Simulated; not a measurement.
# I2Cd4As6, PBE: a self-consistent calculation at fixed positions

Program: an electronic-structure code (development build), plane waves with its own PAW datasets. The cell matches entry 1001837 of the Crystallography Open Database, at 0.989 times its volume per atom.

## Input

Lengths are in Å, energies in eV and positions fractional. Keys for the starting density, mixing and convergence are left out.

```yaml
crystal:
  lattice:
    - [4.201913, 4.778705, 0.0]
    - [4.201913, -4.778705, 0.0]
    - [1.463995, 0.0, -7.785214]
  atoms:
    - { symbol: I, position: [0.61712, 0.87028, 0.9659] }
    - { symbol: I, position: [0.87028, 0.61712, 0.4659] }
    - { symbol: Cd, position: [0.1451, 0.8549, 0.0] }
    - { symbol: Cd, position: [0.8549, 0.1451, 0.5] }
    - { symbol: Cd, position: [0.6339, 0.3475, 0.9193] }
    - { symbol: Cd, position: [0.3475, 0.6339, 0.4193] }
    - { symbol: As, position: [0.1682, 0.0724, 0.6824] }
    - { symbol: As, position: [0.0724, 0.1682, 0.1824] }
    - { symbol: As, position: [0.0323, 0.4513, 0.961] }
    - { symbol: As, position: [0.4513, 0.0323, 0.461] }
    - { symbol: As, position: [0.4162, 0.3224, 0.2427] }
    - { symbol: As, position: [0.3224, 0.4162, 0.7427] }
kpoints:
  mp_grid: { grid: [3, 3, 3], shift: [0.5, 0.5, 0.0] }
magnetization:
  spin_polarized: false
scf:
  occupations: { method: fermi_dirac }
  lower_state_search: "off"
hamiltonian:
  pseudopotentials: { kind: paw }
  xc: pbe
basis:
  ecutwfc: 420
```

## Result

- Free energy: -77182.8069 eV per cell, -6431.9006 eV per atom (its zero depends on the PAW datasets)
- Energy extrapolated to zero smearing: -77182.8062 eV per cell
- Valence electrons: 204
- k-points at the start of the run: 10
- Spin: not polarised

Electrons near each atom are the smooth valence density's integral over a sphere (radii in Å: I 1.40, Cd 1.40, As 1.40). The spheres may overlap, only waves up to 11 Å⁻¹ are summed, and the values aren't ionic charges.

| Atom | Electrons |
|---|---|
| I 1 | 15.10 |
| I 2 | 15.10 |
| Cd 3 | 18.75 |
| Cd 4 | 18.75 |
| Cd 5 | 18.76 |
| Cd 6 | 18.76 |
| As 7 | 14.15 |
| As 8 | 14.15 |
| As 9 | 14.16 |
| As 10 | 14.16 |
| As 11 | 14.15 |
| As 12 | 14.15 |

Long-wave Fourier components of the smooth valence density, as the integral over the cell of the density times exp(-iG·r), in electrons:

| h k l | d, Å | Re | Im |
|---|---|---|---|
| 0 1 0 | 6.249 | 0.39 | -23.8 |
| 1 0 0 | 6.249 | 0.39 | -23.8 |
| 0 1 1 | 5.244 | -2.05 | -1.02 |
| 1 0 1 | 5.244 | 2.05 | 1.02 |
| 1 -1 0 | 4.779 | 3.14 | 0.00 |
| 0 1 -1 | 4.571 | -8.01 | 2.34 |
| 1 0 -1 | 4.571 | 8.01 | -2.34 |
| 1 1 0 | 4.130 | 14.2 | -0.76 |
| 1 -1 1 | 4.073 | 5.92 | -17.1 |
| 1 -1 -1 | 4.073 | -5.92 | -17.1 |
| 0 0 2 | 3.893 | 51.7 | 27.8 |
| 0 1 2 | 3.533 | -3.12 | 8.13 |
| 1 0 2 | 3.533 | -3.12 | 8.13 |
| 1 1 2 | 3.137 | -8.88 | -4.34 |

This state isn't known to be the ground state.
